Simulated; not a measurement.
# AgCd2Ce, r2SCAN +U: a self-consistent calculation at fixed positions

Program: an electronic-structure code (development build), plane waves with its own PAW datasets. The cell is strained, with displaced atoms. It was generated, and needn't be a real material.

## Input

Lengths are in Å, energies in eV and positions fractional. Keys for the starting density, mixing and convergence are left out.

```yaml
crystal:
  lattice:
    - [0.002536, 3.293484, 3.280041]
    - [3.2914, 0.012571, 3.270005]
    - [3.3151, 3.307148, -0.011129]
  atoms:
    - { symbol: Ag, position: [0.991672, 0.99442, 0.004839] }
    - { symbol: Cd, position: [0.240558, 0.252502, 0.258314] }
    - { symbol: Cd, position: [0.747955, 0.75179, 0.754054] }
    - { symbol: Ce, position: [0.494548, 0.509574, 0.497502] }
kpoints:
  mp_grid: { grid: [5, 5, 5], shift: [0.0, 0.5, 0.0] }
magnetization:
  spin_polarized: false
scf:
  occupations: { method: fermi_dirac, width: 0.0607 }
hamiltonian:
  pseudopotentials: { kind: paw }
  xc: r2scan
  hubbard:
    projectors: all-electron-ortho-atomic
    sites: [{ species: Cd, l: d, u_eff: 9.63 }]
basis:
  ecutwfc: 500
```

## Result

- Free energy: -30728.2130 eV per cell, -7682.0533 eV per atom (its zero depends on the PAW datasets)
- Energy extrapolated to zero smearing: -30728.1810 eV per cell
- Valence electrons: 71
- k-points at the start of the run: 63
- Spin: not polarised

Electrons near each atom are the smooth valence density's integral over a sphere (radii in Å: Ag 1.40, Cd 1.40, Ce 1.40). The spheres may overlap, only waves up to 11 Å⁻¹ are summed, and the values aren't ionic charges.

| Atom | Electrons |
|---|---|
| Ag 1 | 18.32 |
| Cd 2 | 19.19 |
| Cd 3 | 19.19 |
| Ce 4 | 9.63 |

Eigenvalues of the Hubbard occupation matrices (for one spin):

- Cd 2 4d: 0.99 0.99 0.99 1.00 1.00
- Cd 3 4d: 0.99 0.99 0.99 1.00 1.00

Long-wave Fourier components of the smooth valence density, as its integral over the cell times exp(-iG·r), in electrons:

| h k l | d, Å | Re | Im |
|---|---|---|---|
| 0 0 1 | 3.820 | 7.81 | -0.53 |
| 1 1 1 | 3.803 | 7.97 | 0.90 |
| 1 0 0 | 3.799 | 8.93 | 0.57 |
| 0 1 0 | 3.784 | 8.17 | 0.90 |
| 0 1 1 | 3.302 | -9.87 | 1.33 |
| 1 0 1 | 3.294 | -9.91 | 0.64 |
| 1 1 0 | 3.280 | -9.95 | 0.39 |
| 1 1 2 | 2.341 | 34.6 | -0.93 |
| 1 0 -1 | 2.335 | 34.4 | 2.52 |
| 0 1 -1 | 2.325 | 34.3 | 1.02 |
| 2 1 1 | 2.324 | 34.2 | 1.59 |
| 1 -1 0 | 2.323 | 34.2 | 1.49 |
| 1 2 1 | 2.320 | 34.2 | 0.10 |
| 0 1 2 | 1.997 | 7.36 | -0.22 |

This state isn't known to be the ground state.
